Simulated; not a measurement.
# Sm2Cl4, r2SCAN: a self-consistent calculation at fixed positions

Program: an electronic-structure code (development build), plane waves with its own PAW datasets. The cell is a known structure type with other elements put in, at an estimated volume. It was generated, and needn't be a real material.

## Input

Lengths are in Å, energies in eV and positions fractional. Keys for the starting density, mixing and convergence are left out.

```yaml
crystal:
  lattice:
    - [3.41112939, 3.41112939, 0.0]
    - [-3.41112939, 3.41112939, 0.0]
    - [0.0, 0.0, 6.82225878]
  atoms:
    - { symbol: Sm, position: [0.0, 0.0, 0.0], spin: 6.0 }
    - { symbol: Sm, position: [0.5, 0.5, 0.5], spin: 6.0 }
    - { symbol: Cl, position: [0.5, 0.0, 0.25] }
    - { symbol: Cl, position: [0.0, 0.5, 0.75] }
    - { symbol: Cl, position: [0.5, 0.0, 0.75] }
    - { symbol: Cl, position: [0.0, 0.5, 0.25] }
kpoints:
  mp_grid: { grid: [4, 4, 3], shift: [0.0, 0.0, 0.0] }
magnetization:
  spin_polarized: true
scf:
  occupations: { method: fermi_dirac }
hamiltonian:
  pseudopotentials: { kind: paw }
  xc: r2scan
basis:
  ecutwfc: 500
```

## Result

- Free energy: -20866.8385 eV per cell, -3477.8064 eV per atom (its zero depends on the PAW datasets)
- Energy extrapolated to zero smearing: -20866.8224 eV per cell
- Valence electrons: 60
- k-points at the start of the run: 12
- Spin: collinear
- Total spin moment of the cell: about 12.0 μB

Electrons near each atom are the smooth valence density's integral over a sphere (radii in Å: Sm 1.40, Cl 1.28). The spheres may overlap, only waves up to 11 Å⁻¹ are summed, and the values aren't ionic charges. The spin moments are the program's own, from other spheres that don't overlap.

| Atom | Electrons | Spin moment, μB |
|---|---|---|
| Sm 1 | 13.76 | 5.86 |
| Sm 2 | 13.76 | 5.86 |
| Cl 3 | 6.30 | -0.02 |
| Cl 4 | 6.30 | -0.02 |
| Cl 5 | 6.30 | -0.02 |
| Cl 6 | 6.30 | -0.02 |

Long-wave Fourier components of the smooth valence density, as the integral over the cell of the density times exp(-iG·r), in electrons:

| h k l | d, Å | Re | Im |
|---|---|---|---|
| 0 1 1 | 3.939 | 21.8 | 0.00 |
| 0 1 -1 | 3.939 | 21.8 | 0.00 |
| 1 0 1 | 3.939 | 21.8 | 0.00 |
| 1 0 -1 | 3.939 | 21.8 | 0.00 |
| 0 0 2 | 3.411 | 3.01 | 0.00 |
| 1 1 0 | 3.411 | 3.01 | 0.00 |
| 1 -1 0 | 3.411 | 3.01 | 0.00 |
| 0 2 0 | 2.412 | 23.6 | 0.00 |
| 1 1 2 | 2.412 | 23.6 | 0.00 |
| 1 1 -2 | 2.412 | 23.6 | 0.00 |
| 1 -1 2 | 2.412 | 23.6 | 0.00 |
| 1 -1 -2 | 2.412 | 23.6 | 0.00 |
| 2 0 0 | 2.412 | 23.6 | 0.00 |
| 0 1 3 | 2.057 | 11.1 | 0.00 |

This state isn't known to be the ground state. An open f shell has many self-consistent states, and a run often ends in a higher one.
